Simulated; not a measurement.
# Tl4In4S8, a composed functional: a self-consistent calculation at fixed positions

Program: an electronic-structure code (development build), plane waves with its own PAW datasets. The cell is a known structure type with other elements put in, then strained and with its atoms displaced. It was generated, and needn't be a real material.

## Input

Lengths are in Å, energies in eV and positions fractional. Keys for the starting density, mixing and convergence are left out.

```yaml
crystal:
  lattice:
    - [-0.086914, 4.664403, -0.117329]
    - [6.239408, -2.458917, 0.015098]
    - [1.999741, 0.308574, -13.473119]
  atoms:
    - { symbol: Tl, position: [0.049127, 0.984114, 0.756435] }
    - { symbol: Tl, position: [0.003054, 0.998181, 0.232294] }
    - { symbol: Tl, position: [0.565541, 0.022497, 0.510562] }
    - { symbol: Tl, position: [0.534418, 0.030435, 0.01139] }
    - { symbol: In, position: [0.225022, 0.510702, 0.404993] }
    - { symbol: In, position: [0.33593, 0.561188, 0.873316] }
    - { symbol: In, position: [0.783346, 0.448221, 0.637422] }
    - { symbol: In, position: [0.729334, 0.50816, 0.13013] }
    - { symbol: S, position: [0.534859, 0.298385, 0.329719] }
    - { symbol: S, position: [0.796555, 0.307321, 0.800218] }
    - { symbol: S, position: [0.532739, 0.710828, 0.702717] }
    - { symbol: S, position: [0.219122, 0.740714, 0.202757] }
    - { symbol: S, position: [0.285077, 0.217011, 0.595196] }
    - { symbol: S, position: [0.965516, 0.195782, 0.081528] }
    - { symbol: S, position: [0.753128, 0.802893, 0.419921] }
    - { symbol: S, position: [0.021998, 0.768036, 0.917494] }
kpoints:
  mp_grid: { grid: [4, 3, 2], shift: [0.5, 0.5, 0.0] }
magnetization:
  spin_polarized: false
scf:
  occupations: { method: fermi_dirac, width: 0.0901 }
  lower_state_search: "off"
hamiltonian:
  pseudopotentials: { kind: paw }
  xc: { exchange: rpbe, correlation: lyp }
basis:
  ecutwfc: 420
```

## Result

- Free energy: -75438.2604 eV per cell, -4714.8913 eV per atom (its zero depends on the PAW datasets)
- Energy extrapolated to zero smearing: -75438.1417 eV per cell
- Valence electrons: 152
- k-points at the start of the run: 12
- Spin: not polarised

Electrons near each atom are the smooth valence density's integral over a sphere (radii in Å: Tl 1.40, In 1.40, S 1.32). The spheres may overlap, only waves up to 11 Å⁻¹ are summed, and the values aren't ionic charges.

| Atom | Electrons |
|---|---|
| Tl 1 | 11.38 |
| Tl 2 | 11.43 |
| Tl 3 | 11.34 |
| Tl 4 | 11.44 |
| In 5 | 11.35 |
| In 6 | 11.49 |
| In 7 | 11.59 |
| In 8 | 11.39 |
| S 9 | 5.23 |
| S 10 | 5.38 |
| S 11 | 5.41 |
| S 12 | 5.41 |
| S 13 | 5.46 |
| S 14 | 5.59 |
| S 15 | 5.36 |
| S 16 | 5.35 |

Long-wave Fourier components of the smooth valence density, as the integral over the cell of the density times exp(-iG·r), in electrons:

| h k l | d, Å | Re | Im |
|---|---|---|---|
| 0 0 1 | 13.445 | -0.05 | 3.19 |
| 0 0 2 | 6.723 | -4.01 | -3.98 |
| 0 1 0 | 6.118 | 0.18 | -0.03 |
| 0 1 1 | 5.926 | 3.05 | 2.41 |
| 0 1 -1 | 5.269 | 2.55 | 8.07 |
| 0 1 2 | 4.921 | -7.95 | -9.54 |
| 0 0 3 | 4.482 | -6.82 | -6.88 |
| 1 -1 0 | 4.421 | -2.34 | -1.92 |
| 1 0 0 | 4.287 | -1.02 | 5.97 |
| 0 1 -2 | 4.211 | 13.9 | 0.40 |
| 1 0 1 | 4.210 | 5.19 | -2.68 |
| 1 -1 -1 | 4.209 | -0.10 | -1.67 |
| 1 -1 1 | 4.191 | -1.56 | -5.77 |
| 1 0 -1 | 3.969 | 4.42 | 2.52 |

This state isn't known to be the ground state.
